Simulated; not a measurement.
# PNH4, r2SCAN: a self-consistent calculation at fixed positions

Program: an electronic-structure code (development build), plane waves with its own PAW datasets. The system is an isolated atom, molecule or cluster in a periodic box.

## Input

Lengths are in Å, energies in eV and positions fractional. Keys for the starting density, mixing and convergence are left out.

```yaml
crystal:
  lattice:
    - [11.002729, 0.0, 0.0]
    - [0.0, 11.039828, 0.0]
    - [0.0, 0.0, 9.008134]
  atoms:
    - { symbol: P, position: [0.445889477, 0.54067928, 0.452335224], spin: 0.5 }
    - { symbol: "N", position: [0.576385564, 0.439399892, 0.508813876], spin: 0.5 }
    - { symbol: H, position: [0.370097011, 0.518318182, 0.580341827], spin: 0.0 }
    - { symbol: H, position: [0.500860859, 0.646130004, 0.503163372], spin: 0.0 }
    - { symbol: H, position: [0.527283311, 0.353869996, 0.507817396], spin: 0.0 }
    - { symbol: H, position: [0.629902989, 0.442208373, 0.419658173], spin: 0.0 }
kpoints:
  mp_grid: { grid: [1, 1, 1], shift: [0.0, 0.0, 0.0] }
magnetization:
  spin_polarized: true
scf:
  occupations: { method: fermi_dirac }
hamiltonian:
  pseudopotentials: { kind: paw }
  xc: r2scan
basis:
  ecutwfc: 500
total_charge: 1
```

## Result

- Free energy: -1201.0104 eV per cell, -200.1684 eV per atom (its zero depends on the PAW datasets)
- Energy extrapolated to zero smearing: -1201.0104 eV per cell
- Valence electrons: 13
- k-points at the start of the run: 1
- Spin: collinear
- Total spin moment of the cell: about 1.0 μB

Electrons near each atom are the smooth valence density's integral over a sphere (radii in Å: P 1.39, N 1.02, H 0.66). The spheres may overlap, only waves up to 11 Å⁻¹ are summed, and the values aren't ionic charges. The spin moments are the program's own, from other spheres that don't overlap.

| Atom | Electrons | Spin moment, μB |
|---|---|---|
| P 1 | 4.82 | 0.05 |
| N 2 | 5.10 | 0.12 |
| H 3 | 0.70 | 0.02 |
| H 4 | 0.74 | 0.03 |
| H 5 | 0.82 | 0.00 |
| H 6 | 0.98 | 0.00 |

Long-wave Fourier components of the smooth valence density, as its integral over the cell times exp(-iG·r), in electrons:

| h k l | d, Å | Re | Im |
|---|---|---|---|
| 0 1 0 | 11.040 | -11.3 | -0.85 |
| 1 0 0 | 11.003 | -11.1 | 0.95 |
| 0 0 1 | 9.008 | -11.8 | -0.77 |
| 1 1 0 | 7.793 | 11.1 | -0.12 |
| 1 -1 0 | 7.793 | 8.12 | -1.42 |
| 0 1 1 | 6.979 | 10.4 | 1.56 |
| 0 1 -1 | 6.979 | 10.0 | 0.20 |
| 1 0 1 | 6.970 | 10.1 | -0.34 |
| 1 0 -1 | 6.970 | 10.1 | -1.75 |
| 1 1 1 | 5.894 | -10.3 | -0.53 |
| 1 1 -1 | 5.894 | -9.83 | 0.88 |
| 1 -1 1 | 5.894 | -7.17 | 0.99 |
| 1 -1 -1 | 5.894 | -7.51 | 2.10 |
| 0 2 0 | 5.520 | 7.25 | 1.63 |

This state isn't known to be the ground state.
